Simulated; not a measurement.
# NdP2Co2, r2SCAN: a self-consistent calculation at fixed positions

Program: an electronic-structure code (development build), plane waves with its own PAW datasets. The cell is a known structure type with other elements put in, then strained and with its atoms displaced. It was generated, and needn't be a real material.

## Input

Lengths are in Å, energies in eV and positions fractional. Keys for the starting density, mixing and convergence are left out.

```yaml
crystal:
  lattice:
    - [0.038189, 3.873839, -0.013796]
    - [3.846814, 0.038189, -0.025968]
    - [1.973664, 1.97257, -4.757418]
  atoms:
    - { symbol: Nd, position: [0.033788, 0.020152, 0.973111] }
    - { symbol: P, position: [0.364978, 0.398565, 0.23691] }
    - { symbol: P, position: [0.590238, 0.600642, 0.775585] }
    - { symbol: Co, position: [0.817314, 0.161356, 0.479686] }
    - { symbol: Co, position: [0.213178, 0.831216, 0.496309] }
kpoints:
  mp_grid: { grid: [5, 5, 4], shift: [0.5, 0.0, 0.0] }
magnetization:
  spin_polarized: false
scf:
  occupations: { method: cold, width: 0.0384 }
hamiltonian:
  pseudopotentials: { kind: paw }
  xc: r2scan
basis:
  ecutwfc: 500
```

## Result

- Free energy: -19126.0739 eV per cell, -3825.2148 eV per atom (its zero depends on the PAW datasets)
- Energy extrapolated to zero smearing: -19126.0737 eV per cell
- Valence electrons: 58
- k-points at the start of the run: 51
- Spin: not polarised

Electrons near each atom are the smooth valence density's integral over a sphere (radii in Å: Nd 1.40, P 1.39, Co 1.39). The spheres may overlap, only waves up to 11 Å⁻¹ are summed, and the values aren't ionic charges.

| Atom | Electrons |
|---|---|
| Nd 1 | 11.72 |
| P 2 | 5.50 |
| P 3 | 5.28 |
| Co 4 | 17.79 |
| Co 5 | 17.70 |

Long-wave Fourier components of the smooth valence density, as its integral over the cell times exp(-iG·r), in electrons:

| h k l | d, Å | Re | Im |
|---|---|---|---|
| 0 0 1 | 4.737 | -19.1 | -0.59 |
| 1 0 1 | 3.594 | -3.09 | -0.60 |
| 0 1 1 | 3.580 | -10.5 | -1.04 |
| 1 0 0 | 3.577 | 12.9 | -3.10 |
| 0 1 0 | 3.547 | 17.9 | -0.70 |
| 1 1 1 | 2.756 | -14.8 | -0.71 |
| 1 -1 0 | 2.703 | -7.09 | 1.77 |
| 0 1 2 | 2.457 | 19.3 | 3.23 |
| 1 0 2 | 2.456 | 11.0 | 0.94 |
| 1 0 -1 | 2.439 | -2.75 | -0.13 |
| 0 1 -1 | 2.425 | -4.94 | -0.77 |
| 1 1 2 | 2.397 | 25.6 | 1.62 |
| 0 0 2 | 2.369 | 23.9 | 4.97 |
| 1 1 0 | 2.368 | 26.0 | -3.04 |

This state isn't known to be the ground state.
